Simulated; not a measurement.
# DyMnHFe, PBE +U: a self-consistent calculation at fixed positions

Program: an electronic-structure code (development build), plane waves with its own PAW datasets. The cell is a known structure type with other elements put in, at an estimated volume. It was generated, and needn't be a real material.

## Input

Lengths are in Å, energies in eV and positions fractional. Keys for the starting density, mixing and convergence are left out.

```yaml
crystal:
  lattice:
    - [4.03753762, 0.0, 0.0]
    - [-2.01876932, 3.49661488, 0.0]
    - [0.0, 0.0, 4.67546998]
  atoms:
    - { symbol: Dy, position: [0.0, 0.0, 0.0] }
    - { symbol: Mn, position: [0.3333, 0.6667, 0.4521] }
    - { symbol: H, position: [0.6667, 0.3333, 0.9366] }
    - { symbol: Fe, position: [0.6667, 0.3333, 0.6006] }
kpoints:
  mp_grid: { grid: [5, 5, 4], shift: [0.0, 0.0, 0.5] }
magnetization:
  spin_polarized: true
scf:
  occupations: { method: gaussian, width: 0.0103 }
hamiltonian:
  pseudopotentials: { kind: paw }
  xc: pbe
  hubbard:
    projectors: all-electron-ortho-atomic
    sites:
      - { species: Dy, l: f, u_eff: 5.7 }
      - { species: Fe, l: d, u_eff: 4.96 }
      - { species: Mn, l: d, u_eff: 5.01 }
basis:
  ecutwfc: 420
```

## Result

- Free energy: -18995.0018 eV per cell, -4748.7504 eV per atom (its zero depends on the PAW datasets)
- Energy extrapolated to zero smearing: -18995.0017 eV per cell
- Valence electrons: 52
- k-points at the start of the run: 50 (the crystal's symmetry wasn't imposed)
- Spin: collinear
- Total spin moment of the cell: about 7.7 μB

Electrons near each atom are the smooth valence density's integral over a sphere (radii in Å: Dy 1.40, Mn 1.40, H 0.66, Fe 1.40). The spheres may overlap, only waves up to 11 Å⁻¹ are summed, and the values aren't ionic charges. The spin moments are the program's own, from other spheres that don't overlap.

| Atom | Electrons | Spin moment, μB |
|---|---|---|
| Dy 1 | 17.69 | 5.04 |
| Mn 2 | 14.15 | 4.30 |
| H 3 | 0.72 | 0.02 |
| Fe 4 | 15.81 | -1.92 |

Long-wave Fourier components of the smooth valence density, as its integral over the cell times exp(-iG·r), in electrons:

| h k l | d, Å | Re | Im |
|---|---|---|---|
| 0 0 1 | 4.676 | -6.40 | 4.77 |
| 0 1 0 | 3.497 | 1.64 | -1.73 |
| 1 -1 0 | 3.497 | 1.62 | -1.73 |
| 1 0 0 | 3.497 | 1.63 | 1.74 |
| 0 1 1 | 2.800 | 29.0 | -2.90 |
| 0 1 -1 | 2.800 | 12.2 | 0.92 |
| 1 -1 1 | 2.800 | 28.9 | -2.91 |
| 1 -1 -1 | 2.800 | 12.3 | 0.93 |
| 1 0 1 | 2.800 | 12.2 | -0.93 |
| 1 0 -1 | 2.800 | 28.9 | 2.91 |
| 0 0 2 | 2.338 | 20.5 | -3.86 |
| 1 -2 0 | 2.019 | 25.1 | 0.00 |
| 1 1 0 | 2.019 | 25.1 | 0.00 |
| 2 -1 0 | 2.019 | 25.1 | 0.00 |

This state isn't known to be the ground state. An open f shell has many self-consistent states, and a run often ends in a higher one.
